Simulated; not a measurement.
# Ru3Hf, r2SCAN: a self-consistent calculation at fixed positions

Program: an electronic-structure code (development build), plane waves with its own PAW datasets. The cell is a known structure type with other elements put in, at an estimated volume. It was generated, and needn't be a real material.

## Input

Lengths are in Å, energies in eV and positions fractional. Keys for the starting density, mixing and convergence are left out.

```yaml
crystal:
  lattice:
    - [3.983711, 0.0, 0.0]
    - [0.0, 3.983711, 0.0]
    - [0.0, 0.0, 3.983711]
  atoms:
    - { symbol: Ru, position: [0.0, 0.5, 0.5] }
    - { symbol: Ru, position: [0.5, 0.0, 0.5] }
    - { symbol: Ru, position: [0.5, 0.5, 0.0] }
    - { symbol: Hf, position: [0.0, 0.0, 0.0] }
kpoints:
  mp_grid: { grid: [5, 5, 5], shift: [0.5, 0.5, 0.5] }
magnetization:
  spin_polarized: false
scf:
  occupations: { method: fermi_dirac }
  lower_state_search: "off"
hamiltonian:
  pseudopotentials: { kind: paw }
  xc: r2scan
basis:
  ecutwfc: 500
```

## Result

- Free energy: -33405.9858 eV per cell, -8351.4964 eV per atom (its zero depends on the PAW datasets)
- Energy extrapolated to zero smearing: -33405.9160 eV per cell
- Valence electrons: 74
- k-points at the start of the run: 10
- Spin: not polarised

Electrons near each atom are the smooth valence density's integral over a sphere (radii in Å: Ru 1.40, Hf 1.40). The spheres may overlap, only waves up to 11 Å⁻¹ are summed, and the values aren't ionic charges.

| Atom | Electrons |
|---|---|
| Ru 1 | 15.23 |
| Ru 2 | 15.23 |
| Ru 3 | 15.23 |
| Hf 4 | 24.17 |

Long-wave Fourier components of the smooth valence density, as its integral over the cell times exp(-iG·r), in electrons:

| h k l | d, Å | Re | Im |
|---|---|---|---|
| 0 0 1 | 3.984 | 8.43 | 0.00 |
| 0 1 0 | 3.984 | 8.43 | 0.00 |
| 1 0 0 | 3.984 | 8.43 | 0.00 |
| 0 1 1 | 2.817 | 7.54 | 0.00 |
| 0 1 -1 | 2.817 | 7.54 | 0.00 |
| 1 0 1 | 2.817 | 7.54 | 0.00 |
| 1 0 -1 | 2.817 | 7.54 | 0.00 |
| 1 1 0 | 2.817 | 7.54 | 0.00 |
| 1 -1 0 | 2.817 | 7.54 | 0.00 |
| 1 1 1 | 2.300 | 35.4 | 0.00 |
| 1 1 -1 | 2.300 | 35.4 | 0.00 |
| 1 -1 1 | 2.300 | 35.4 | 0.00 |
| 1 -1 -1 | 2.300 | 35.4 | 0.00 |
| 0 0 2 | 1.992 | 29.1 | 0.00 |

This state isn't known to be the ground state.
